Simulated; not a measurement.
# O3LuCr, LDA with spin-orbit coupling: a self-consistent calculation at fixed positions

Program: an electronic-structure code (development build), plane waves with its own PAW datasets. The cell is a known structure type with other elements put in, then strained and with its atoms displaced. It was generated, and needn't be a real material.

## Input

Lengths are in Å, energies in eV and positions fractional. Keys for the starting density, mixing and convergence are left out.

```yaml
crystal:
  lattice:
    - [3.720464, 0.084615, 0.014784]
    - [0.084615, 3.80262, 0.02599]
    - [0.014784, 0.02599, 3.75298]
  atoms:
    - { symbol: O, position: [0.491172, 0.499681, 0.995616] }
    - { symbol: O, position: [0.99552, 0.502378, 0.492828] }
    - { symbol: O, position: [0.509075, 0.998683, 0.519535] }
    - { symbol: Lu, position: [0.987024, 0.013571, 0.983556] }
    - { symbol: Cr, position: [0.503739, 0.498996, 0.490611] }
kpoints:
  mp_grid: { grid: [5, 5, 5], shift: [0.5, 0.0, 0.0] }
magnetization:
  noncollinear: true
  spin_orbit: true
scf:
  occupations: { method: fermi_dirac }
hamiltonian:
  pseudopotentials: { kind: paw_fr }
  xc: lda
basis:
  ecutwfc: 420
```

## Result

- Free energy: -19502.4909 eV per cell, -3900.4982 eV per atom (its zero depends on the PAW datasets)
- Energy extrapolated to zero smearing: -19502.4094 eV per cell
- Valence electrons: 57
- k-points at the start of the run: 63
- Spin: spinor wavefunctions, with every site's spin moment under 0.01 μB

Electrons near each atom are the smooth valence density's integral over a sphere (radii in Å: O 0.95, Lu 1.40, Cr 1.40). The spheres may overlap, only waves up to 11 Å⁻¹ are summed, and the values aren't ionic charges.

| Atom | Electrons |
|---|---|
| O 1 | 5.73 |
| O 2 | 5.75 |
| O 3 | 5.72 |
| Lu 4 | 22.67 |
| Cr 5 | 15.29 |

Long-wave Fourier components of the smooth valence density, as its integral over the cell times exp(-iG·r), in electrons:

| h k l | d, Å | Re | Im |
|---|---|---|---|
| 0 1 0 | 3.800 | 3.49 | -1.61 |
| 0 0 1 | 3.753 | 3.48 | 1.89 |
| 1 0 0 | 3.718 | 3.48 | 1.96 |
| 1 1 0 | 2.719 | 20.7 | 0.18 |
| 0 1 1 | 2.688 | 20.5 | 1.34 |
| 0 1 -1 | 2.652 | 20.1 | -4.12 |
| 1 0 1 | 2.651 | 20.0 | 1.85 |
| 1 0 -1 | 2.631 | 20.2 | -0.83 |
| 1 -1 0 | 2.599 | 19.8 | 2.66 |
| 1 1 1 | 2.218 | 16.7 | 0.97 |
| 1 1 -1 | 2.186 | 16.5 | -0.66 |
| 1 -1 -1 | 2.141 | 16.2 | 1.76 |
| 1 -1 1 | 2.133 | 15.6 | 3.30 |
| 0 2 0 | 1.900 | 26.2 | -1.96 |

A later search on this cell and these settings reached a lower state, so the state above isn't the ground state.
